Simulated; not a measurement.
# CaF6MnRb2, r2SCAN: a self-consistent calculation at fixed positions

Program: an electronic-structure code (development build), plane waves with its own PAW datasets. The cell is a known structure type with other elements put in, at an estimated volume. It was generated, and needn't be a real material.

## Input

Lengths are in Å, energies in eV and positions fractional. Keys for the starting density, mixing and convergence are left out.

```yaml
crystal:
  lattice:
    - [0.0, 4.41182086, 4.41182086]
    - [4.41182086, 0.0, 4.41182086]
    - [4.41182086, 4.41182086, 0.0]
  atoms:
    - { symbol: Ca, position: [0.5, 0.5, 0.5] }
    - { symbol: F, position: [0.776, 0.224, 0.224] }
    - { symbol: F, position: [0.224, 0.776, 0.224] }
    - { symbol: F, position: [0.224, 0.776, 0.776] }
    - { symbol: F, position: [0.776, 0.224, 0.776] }
    - { symbol: F, position: [0.224, 0.224, 0.776] }
    - { symbol: F, position: [0.776, 0.776, 0.224] }
    - { symbol: Mn, position: [0.0, 0.0, 0.0] }
    - { symbol: Rb, position: [0.25, 0.25, 0.25] }
    - { symbol: Rb, position: [0.75, 0.75, 0.75] }
kpoints:
  mp_grid: { grid: [4, 4, 4], shift: [0.0, 0.0, 0.0] }
magnetization:
  spin_polarized: false
scf:
  occupations: { method: fermi_dirac }
  lower_state_search: "off"
hamiltonian:
  pseudopotentials: { kind: paw }
  xc: r2scan
basis:
  ecutwfc: 500
```

## Result

- Free energy: -17152.1975 eV per cell, -1715.2198 eV per atom (its zero depends on the PAW datasets)
- Energy extrapolated to zero smearing: -17152.0643 eV per cell
- Valence electrons: 85
- k-points at the start of the run: 8
- Spin: not polarised

Electrons near each atom are the smooth valence density's integral over a sphere (radii in Å: Ca 1.40, F 0.96, Mn 1.40, Rb 1.40). The spheres may overlap, only waves up to 11 Å⁻¹ are summed, and the values aren't ionic charges.

| Atom | Electrons |
|---|---|
| Ca 1 | 8.33 |
| F 2 | 6.74 |
| F 3 | 6.74 |
| F 4 | 6.74 |
| F 5 | 6.74 |
| F 6 | 6.74 |
| F 7 | 6.74 |
| Mn 8 | 15.02 |
| Rb 9 | 7.45 |
| Rb 10 | 7.45 |

Long-wave Fourier components of the smooth valence density, as its integral over the cell times exp(-iG·r), in electrons:

| h k l | d, Å | Re | Im |
|---|---|---|---|
| 0 0 1 | 5.094 | 11.7 | 0.00 |
| 0 1 0 | 5.094 | 11.7 | 0.00 |
| 1 0 0 | 5.094 | 11.7 | 0.00 |
| 1 1 1 | 5.094 | 11.7 | 0.00 |
| 0 1 1 | 4.412 | 20.9 | 0.00 |
| 1 0 1 | 4.412 | 20.9 | 0.00 |
| 1 1 0 | 4.412 | 20.9 | 0.00 |
| 0 1 -1 | 3.120 | 15.0 | 0.00 |
| 1 0 -1 | 3.120 | 15.0 | 0.00 |
| 1 1 2 | 3.120 | 15.0 | 0.00 |
| 1 -1 0 | 3.120 | 15.0 | 0.00 |
| 1 2 1 | 3.120 | 15.0 | 0.00 |
| 2 1 1 | 3.120 | 15.0 | 0.00 |
| 0 1 2 | 2.660 | 3.05 | 0.00 |

This state isn't known to be the ground state.
